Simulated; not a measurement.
# Rh2LuSi2, PBE +U with spin-orbit coupling: a self-consistent calculation at fixed positions

Program: an electronic-structure code (development build), plane waves with its own PAW datasets. The cell is strained, with displaced atoms. It was generated, and needn't be a real material.

## Input

Lengths are in Å, energies in eV and positions fractional. Keys for the starting density, mixing and convergence are left out.

```yaml
crystal:
  lattice:
    - [-0.069061, 3.894112, 0.057455]
    - [3.973539, -0.069061, 0.019055]
    - [1.92873, 1.84164, -4.774397]
  atoms:
    - { symbol: Rh, position: [0.701572, 0.249052, 0.513851], spin: 1, spin_axis: [0.35269, 0.33676, -0.87304] }
    - { symbol: Rh, position: [0.246511, 0.698482, 0.500965], spin: 1, spin_axis: [0.35269, 0.33676, -0.87304] }
    - { symbol: Lu, position: [0.024958, 0.023332, 0.006158] }
    - { symbol: Si, position: [0.341613, 0.354002, 0.285486] }
    - { symbol: Si, position: [0.636346, 0.640484, 0.728311] }
kpoints:
  mp_grid: { grid: [5, 5, 4], shift: [0.0, 0.5, 0.0] }
magnetization:
  noncollinear: true
  spin_orbit: true
scf:
  occupations: { method: gaussian, width: 0.1811 }
hamiltonian:
  pseudopotentials: { kind: paw_fr }
  xc: pbe
  hubbard:
    projectors: all-electron-ortho-atomic
    sites: [{ species: Rh, l: d, u_eff: 1.17 }]
basis:
  ecutwfc: 420
```

## Result

- Free energy: -28832.1498 eV per cell, -5766.4300 eV per atom (its zero depends on the PAW datasets)
- Energy extrapolated to zero smearing: -28832.1280 eV per cell
- Valence electrons: 67
- k-points at the start of the run: 100
- Spin: spinor wavefunctions, with every site's spin moment under 0.01 μB

Electrons near each atom are the smooth valence density's integral over a sphere (radii in Å: Rh 1.40, Lu 1.40, Si 1.40). The spheres may overlap, only waves up to 11 Å⁻¹ are summed, and the values aren't ionic charges.

| Atom | Electrons |
|---|---|
| Rh 1 | 17.12 |
| Rh 2 | 17.14 |
| Lu 3 | 22.92 |
| Si 4 | 4.69 |
| Si 5 | 4.41 |

Eigenvalues of the Hubbard occupation matrices (spin and orbital together):

- Rh 1 4d: 0.78 0.78 0.84 0.84 0.86 0.86 0.88 0.88 0.88 0.88
- Rh 2 4d: 0.78 0.78 0.84 0.84 0.87 0.87 0.88 0.88 0.88 0.88

Long-wave Fourier components of the smooth valence density, as its integral over the cell times exp(-iG·r), in electrons:

| h k l | d, Å | Re | Im |
|---|---|---|---|
| 0 0 1 | 4.811 | -7.87 | 0.53 |
| 0 1 0 | 3.685 | 12.8 | -3.51 |
| 0 1 1 | 3.658 | 21.3 | -2.88 |
| 1 0 0 | 3.645 | 13.2 | -3.72 |
| 1 0 1 | 3.571 | 18.7 | -3.45 |
| 1 -1 0 | 2.830 | -1.16 | -0.03 |
| 1 1 1 | 2.732 | -2.14 | -10.9 |
| 1 0 -1 | 2.512 | 19.4 | -1.01 |
| 0 1 -1 | 2.508 | 18.3 | -1.15 |
| 0 1 2 | 2.483 | 11.5 | -3.76 |
| 1 -1 -1 | 2.454 | 31.3 | 1.14 |
| 1 0 2 | 2.439 | 14.3 | -3.57 |
| 1 -1 1 | 2.424 | 31.4 | -1.55 |
| 0 0 2 | 2.405 | 30.8 | -2.65 |

This state isn't known to be the ground state.
